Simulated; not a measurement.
# Ti8O24Sr8, PBE +U: a self-consistent calculation at fixed positions

Program: an electronic-structure code (development build), plane waves with its own PAW datasets. The cell is a crystal's, with a point defect. It was generated, and needn't be a real material.

## Input

Lengths are in Å, energies in eV and positions fractional. Keys for the starting density, mixing and convergence are left out.

```yaml
crystal:
  lattice:
    - [7.83269465, 0.0, 0.0]
    - [0.0, 7.83269465, 0.0]
    - [0.0, 0.0, 7.83269465]
  atoms:
    - { symbol: Ti, position: [0.0, 0.0, 0.0] }
    - { symbol: Ti, position: [0.0, 0.0, 0.5] }
    - { symbol: Ti, position: [0.0, 0.5, 0.0] }
    - { symbol: Ti, position: [0.0, 0.5, 0.5] }
    - { symbol: Ti, position: [0.5, 0.0, 0.0] }
    - { symbol: Ti, position: [0.5, 0.0, 0.5] }
    - { symbol: Ti, position: [0.5, 0.5, 0.012609733] }
    - { symbol: Ti, position: [0.5, 0.5, 0.487390267] }
    - { symbol: O, position: [0.25, 0.0, 0.0] }
    - { symbol: O, position: [0.25, 0.0, 0.5] }
    - { symbol: O, position: [0.25, 0.5, 0.0] }
    - { symbol: O, position: [0.25, 0.5, 0.5] }
    - { symbol: O, position: [0.75, 0.0, 0.0] }
    - { symbol: O, position: [0.75, 0.0, 0.5] }
    - { symbol: O, position: [0.75, 0.5, 0.0] }
    - { symbol: O, position: [0.75, 0.5, 0.5] }
    - { symbol: O, position: [0.0, 0.25, 0.0] }
    - { symbol: O, position: [0.0, 0.25, 0.5] }
    - { symbol: O, position: [0.0, 0.75, 0.0] }
    - { symbol: O, position: [0.0, 0.75, 0.5] }
    - { symbol: O, position: [0.5, 0.25, 0.0] }
    - { symbol: O, position: [0.5, 0.25, 0.5] }
    - { symbol: O, position: [0.5, 0.75, 0.0] }
    - { symbol: O, position: [0.5, 0.75, 0.5] }
    - { symbol: O, position: [0.0, 0.0, 0.25] }
    - { symbol: O, position: [0.0, 0.0, 0.75] }
    - { symbol: O, position: [0.0, 0.5, 0.25] }
    - { symbol: O, position: [0.0, 0.5, 0.75] }
    - { symbol: O, position: [0.5, 0.0, 0.25] }
    - { symbol: O, position: [0.5, 0.0, 0.75] }
    - { symbol: O, position: [0.5, 0.5, 0.25] }
    - { symbol: O, position: [0.5, 0.5, 0.75], spin: 1.0 }
    - { symbol: Sr, position: [0.25, 0.25, 0.25] }
    - { symbol: Sr, position: [0.25, 0.25, 0.75] }
    - { symbol: Sr, position: [0.25, 0.75, 0.25] }
    - { symbol: Sr, position: [0.25, 0.75, 0.75] }
    - { symbol: Sr, position: [0.75, 0.25, 0.25] }
    - { symbol: Sr, position: [0.75, 0.25, 0.75] }
    - { symbol: Sr, position: [0.75, 0.75, 0.25] }
    - { symbol: Sr, position: [0.75, 0.75, 0.75] }
kpoints:
  mp_grid: { grid: [3, 3, 3], shift: [0.5, 0.5, 0.5] }
magnetization:
  spin_polarized: true
scf:
  occupations: { method: fermi_dirac, width: 0.012 }
hamiltonian:
  pseudopotentials: { kind: paw }
  xc: pbe
  hubbard:
    projectors: all-electron-ortho-atomic
    sites: [{ species: O, l: p, u_eff: 7.46 }]
basis:
  ecutwfc: 420
total_charge: 1
```

## Result

- Free energy: -61980.6991 eV per cell, -1549.5175 eV per atom (its zero depends on the PAW datasets)
- Energy extrapolated to zero smearing: -61980.6991 eV per cell
- Valence electrons: 319
- k-points at the start of the run: 14 (the crystal's symmetry wasn't imposed)
- Spin: collinear

Electrons near each atom are the smooth valence density's integral over a sphere (radii in Å: Ti 1.40, O 0.95, Sr 1.40). The spheres may overlap, only waves up to 11 Å⁻¹ are summed, and the values aren't ionic charges. The spin moments are the program's own, from other spheres that don't overlap.

| Atom | Electrons | Spin moment, μB |
|---|---|---|
| Ti 1 | 11.81 | 0.00 |
| Ti 2 | 11.81 | 0.00 |
| Ti 3 | 11.81 | 0.00 |
| Ti 4 | 11.81 | 0.00 |
| Ti 5 | 11.81 | 0.00 |
| Ti 6 | 11.81 | 0.00 |
| Ti 7 | 11.88 | -0.02 |
| Ti 8 | 11.88 | -0.02 |
| O 9 | 5.82 | 0.00 |
| O 10 | 5.82 | 0.00 |
| O 11 | 5.82 | 0.03 |
| O 12 | 5.82 | 0.03 |
| O 13 | 5.82 | 0.00 |
| O 14 | 5.82 | 0.00 |
| O 15 | 5.82 | 0.03 |
| O 16 | 5.82 | 0.03 |
| O 17 | 5.82 | 0.00 |
| O 18 | 5.82 | 0.00 |
| O 19 | 5.82 | 0.00 |
| O 20 | 5.82 | 0.00 |
| O 21 | 5.82 | 0.00 |
| O 22 | 5.82 | 0.00 |
| O 23 | 5.82 | 0.00 |
| O 24 | 5.82 | 0.00 |
| O 25 | 5.82 | 0.00 |
| O 26 | 5.82 | 0.00 |
| O 27 | 5.82 | 0.01 |
| O 28 | 5.82 | 0.00 |
| O 29 | 5.82 | 0.00 |
| O 30 | 5.82 | 0.00 |
| O 31 | 5.88 | -0.01 |
| O 32 | 5.55 | 0.79 |
| Sr 33 | 8.01 | 0.00 |
| Sr 34 | 8.01 | 0.00 |
| Sr 35 | 8.01 | 0.00 |
| Sr 36 | 8.01 | 0.00 |
| Sr 37 | 8.01 | 0.00 |
| Sr 38 | 8.01 | 0.00 |
| Sr 39 | 8.01 | 0.00 |
| Sr 40 | 8.01 | 0.00 |

Long-wave Fourier components of the smooth valence density, as its integral over the cell times exp(-iG·r), in electrons:

| h k l | d, Å | Re | Im |
|---|---|---|---|
| 0 0 1 | 7.833 | 0.00 | -1.85 |
| 0 1 0 | 7.833 | 0.33 | 0.00 |
| 1 0 0 | 7.833 | 0.26 | 0.00 |
| 0 1 1 | 5.539 | 0.00 | 1.75 |
| 0 1 -1 | 5.539 | 0.00 | -1.75 |
| 1 0 1 | 5.539 | 0.00 | 1.73 |
| 1 0 -1 | 5.539 | 0.00 | -1.73 |
| 1 1 0 | 5.539 | -0.27 | 0.00 |
| 1 -1 0 | 5.539 | -0.27 | 0.00 |
| 1 1 1 | 4.522 | 0.00 | -1.65 |
| 1 1 -1 | 4.522 | 0.00 | 1.65 |
| 1 -1 1 | 4.522 | 0.00 | -1.65 |
| 1 -1 -1 | 4.522 | 0.00 | 1.65 |
| 0 0 2 | 3.916 | 60.7 | 0.00 |

This state isn't known to be the ground state.
